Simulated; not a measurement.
# Sn2Te2, PBE: a self-consistent calculation at fixed positions

Program: an electronic-structure code (development build), plane waves with its own PAW datasets. The cell is strained, with displaced atoms. It was generated, and needn't be a real material.

## Input

Lengths are in Å, energies in eV and positions fractional. Keys for the starting density, mixing and convergence are left out.

```yaml
crystal:
  lattice:
    - [-3.131971, 6.416197, 2.992086]
    - [3.254302, -0.047035, 3.208486]
    - [3.130114, 3.168594, 0.077153]
  atoms:
    - { symbol: Sn, position: [0.012202, 0.988032, 0.05485] }
    - { symbol: Sn, position: [0.489786, 0.510597, 0.98588] }
    - { symbol: Te, position: [0.235782, 0.712359, 0.533884] }
    - { symbol: Te, position: [0.773421, 0.307946, 0.429623] }
kpoints:
  mp_grid: { grid: [3, 5, 5], shift: [0.0, 0.0, 0.5] }
magnetization:
  spin_polarized: false
scf:
  occupations: { method: fermi_dirac }
  lower_state_search: "off"
hamiltonian:
  pseudopotentials: { kind: paw }
  xc: pbe
basis:
  ecutwfc: 420
```

## Result

- Free energy: -26009.0540 eV per cell, -6502.2635 eV per atom (its zero depends on the PAW datasets)
- Energy extrapolated to zero smearing: -26009.0494 eV per cell
- Valence electrons: 60
- k-points at the start of the run: 38
- Spin: not polarised

Electrons near each atom are the smooth valence density's integral over a sphere (radii in Å: Sn 1.40, Te 1.40). The spheres may overlap, only waves up to 11 Å⁻¹ are summed, and the values aren't ionic charges.

| Atom | Electrons |
|---|---|
| Sn 1 | 12.15 |
| Sn 2 | 12.02 |
| Te 3 | 14.13 |
| Te 4 | 14.10 |

Long-wave Fourier components of the smooth valence density, as its integral over the cell times exp(-iG·r), in electrons:

| h k l | d, Å | Re | Im |
|---|---|---|---|
| 1 0 0 | 7.170 | 3.38 | -1.81 |
| 0 1 1 | 3.847 | -0.94 | -2.80 |
| 0 1 0 | 3.845 | -6.65 | 1.78 |
| 1 0 1 | 3.812 | 3.93 | -4.97 |
| 1 -1 0 | 3.755 | -2.97 | -0.97 |
| 1 1 1 | 3.683 | -3.60 | -2.87 |
| 2 0 0 | 3.585 | -2.58 | 0.98 |
| 0 0 1 | 3.562 | -2.32 | -4.62 |
| 2 0 1 | 3.200 | 35.6 | -1.12 |
| 1 -1 -1 | 3.157 | 36.1 | 0.40 |
| 1 1 0 | 3.112 | 34.3 | -1.69 |
| 2 -1 0 | 2.974 | 1.15 | -3.39 |
| 2 1 1 | 2.901 | -4.36 | -4.41 |
| 1 0 -1 | 2.798 | -7.75 | 3.30 |

This state isn't known to be the ground state.
